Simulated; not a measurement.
# Re4V, PBE: a self-consistent calculation at fixed positions

Program: an electronic-structure code (development build), plane waves with its own PAW datasets. The cell is a known structure type with other elements put in, at an estimated volume. It was generated, and needn't be a real material.

## Input

Lengths are in Å, energies in eV and positions fractional. Keys for the starting density, mixing and convergence are left out.

```yaml
crystal:
  lattice:
    - [0.0, 0.0, 3.757441]
    - [3.029853, -3.029853, 1.878721]
    - [3.029853, 3.029853, -1.878721]
  atoms:
    - { symbol: Re, position: [0.4, 0.8, 0.6] }
    - { symbol: Re, position: [0.2, 0.4, 0.8] }
    - { symbol: Re, position: [0.6, 0.2, 0.4] }
    - { symbol: Re, position: [0.8, 0.6, 0.2] }
    - { symbol: V, position: [0.0, 0.0, 0.0] }
kpoints:
  mp_grid: { grid: [6, 4, 4], shift: [0.0, 0.0, 0.0] }
magnetization:
  spin_polarized: false
scf:
  occupations: { method: fermi_dirac, width: 0.0114 }
  lower_state_search: "off"
hamiltonian:
  pseudopotentials: { kind: paw }
  xc: pbe
basis:
  ecutwfc: 420
```

## Result

- Free energy: -46384.1548 eV per cell, -9276.8310 eV per atom (its zero depends on the PAW datasets)
- Energy extrapolated to zero smearing: -46384.1541 eV per cell
- Valence electrons: 73
- k-points at the start of the run: 52
- Spin: not polarised

Electrons near each atom are the smooth valence density's integral over a sphere (radii in Å: Re 1.40, V 1.40). The spheres may overlap, only waves up to 11 Å⁻¹ are summed, and the values aren't ionic charges.

| Atom | Electrons |
|---|---|
| Re 1 | 14.12 |
| Re 2 | 14.12 |
| Re 3 | 14.12 |
| Re 4 | 14.12 |
| V 5 | 12.81 |

Long-wave Fourier components of the smooth valence density, as its integral over the cell times exp(-iG·r), in electrons:

| h k l | d, Å | Re | Im |
|---|---|---|---|
| 0 0 1 | 4.285 | -0.71 | 0.00 |
| 0 1 0 | 4.285 | -0.71 | 0.00 |
| 1 0 0 | 3.193 | -0.04 | 0.00 |
| 1 0 -1 | 3.193 | -0.04 | 0.00 |
| 1 1 0 | 3.193 | -0.04 | 0.00 |
| 1 1 -1 | 3.193 | -0.03 | 0.00 |
| 0 1 1 | 3.030 | 0.11 | 0.00 |
| 0 1 -1 | 3.030 | 0.12 | 0.00 |
| 1 0 1 | 2.198 | 27.7 | 0.00 |
| 1 -1 0 | 2.198 | 0.93 | 0.00 |
| 1 0 -2 | 2.198 | 0.94 | 0.00 |
| 1 1 1 | 2.198 | 0.94 | 0.00 |
| 1 1 -2 | 2.198 | 27.7 | 0.00 |
| 1 2 0 | 2.198 | 27.7 | 0.00 |

This state isn't known to be the ground state.
